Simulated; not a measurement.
# S4Tl2In2Be4B2, a composed functional: a self-consistent calculation at fixed positions

Program: an electronic-structure code (development build), plane waves with its own PAW datasets. The cell is a stack of two films. It was generated, and needn't be a real material.

## Input

Lengths are in Å, energies in eV and positions fractional. Keys for the starting density, mixing and convergence are left out.

```yaml
crystal:
  lattice:
    - [4.220258, 0.016194, 0.004068]
    - [-0.963409, -3.297851, 0.000716]
    - [0.017149, -0.008837, 17.967318]
  atoms:
    - { symbol: S, position: [0.273523, 0.931678, 0.193906] }
    - { symbol: S, position: [0.913924, 0.240102, 0.579293] }
    - { symbol: S, position: [0.277349, 0.934883, 0.431473] }
    - { symbol: S, position: [0.934001, 0.23221, 0.055657] }
    - { symbol: Tl, position: [0.280249, 0.913244, 0.694215] }
    - { symbol: Tl, position: [0.931176, 0.261092, 0.324743] }
    - { symbol: In, position: [0.610524, 0.578855, 0.503467] }
    - { symbol: In, position: [0.589178, 0.602636, 0.1328] }
    - { symbol: Be, position: [0.623007, 0.490219, 0.827304] }
    - { symbol: Be, position: [0.126019, 0.935881, 0.930979] }
    - { symbol: Be, position: [0.138529, 0.460344, 0.826839] }
    - { symbol: Be, position: [0.648397, 0.976927, 0.937133] }
    - { symbol: B, position: [0.385267, 0.011404, 0.830303] }
    - { symbol: B, position: [0.89127, 0.495908, 0.927822] }
kpoints:
  mp_grid: { grid: [5, 6, 1], shift: [0.5, 0.5, 0.5] }
magnetization:
  spin_polarized: false
scf:
  occupations: { method: fermi_dirac }
  lower_state_search: "off"
hamiltonian:
  pseudopotentials: { kind: paw }
  xc:
    exchange: { pbe: { weight: 1.0, kappa: 0.93, mu: 0.2253 } }
    correlation: pbe
basis:
  ecutwfc: 420
```

## Result

- Free energy: -38423.1741 eV per cell, -2744.5124 eV per atom (its zero depends on the PAW datasets)
- Energy extrapolated to zero smearing: -38423.1045 eV per cell
- Valence electrons: 90
- k-points at the start of the run: 15
- Spin: not polarised

Electrons near each atom are the smooth valence density's integral over a sphere (radii in Å: S 1.32, Tl 1.40, In 1.40, Be 1.31, B 1.15). The spheres may overlap, only waves up to 11 Å⁻¹ are summed, and the values aren't ionic charges.

| Atom | Electrons |
|---|---|
| S 1 | 5.44 |
| S 2 | 5.33 |
| S 3 | 5.35 |
| S 4 | 5.25 |
| Tl 5 | 11.23 |
| Tl 6 | 11.20 |
| In 7 | 11.49 |
| In 8 | 11.57 |
| Be 9 | 2.32 |
| Be 10 | 2.51 |
| Be 11 | 2.22 |
| Be 12 | 2.18 |
| B 13 | 2.92 |
| B 14 | 2.98 |

Long-wave Fourier components of the smooth valence density, as its integral over the cell times exp(-iG·r), in electrons:

| h k l | d, Å | Re | Im |
|---|---|---|---|
| 0 0 1 | 17.967 | -7.85 | -6.86 |
| 0 0 2 | 8.984 | 1.87 | -8.10 |
| 0 0 3 | 5.989 | -7.35 | -6.27 |
| 0 0 4 | 4.492 | -4.72 | 1.98 |
| 1 0 0 | 4.046 | -2.90 | 1.65 |
| 1 0 1 | 3.949 | 10.3 | -1.39 |
| 1 0 -1 | 3.946 | -9.62 | 3.55 |
| 1 0 2 | 3.692 | -3.52 | 23.4 |
| 1 0 -2 | 3.687 | -3.11 | 3.32 |
| 0 0 5 | 3.594 | -19.4 | 9.17 |
| 1 0 3 | 3.356 | 15.7 | 1.14 |
| 1 0 -3 | 3.350 | 26.1 | -14.1 |
| 0 1 0 | 3.294 | -1.51 | 1.54 |
| 0 1 1 | 3.241 | -5.30 | 8.20 |

This state isn't known to be the ground state.
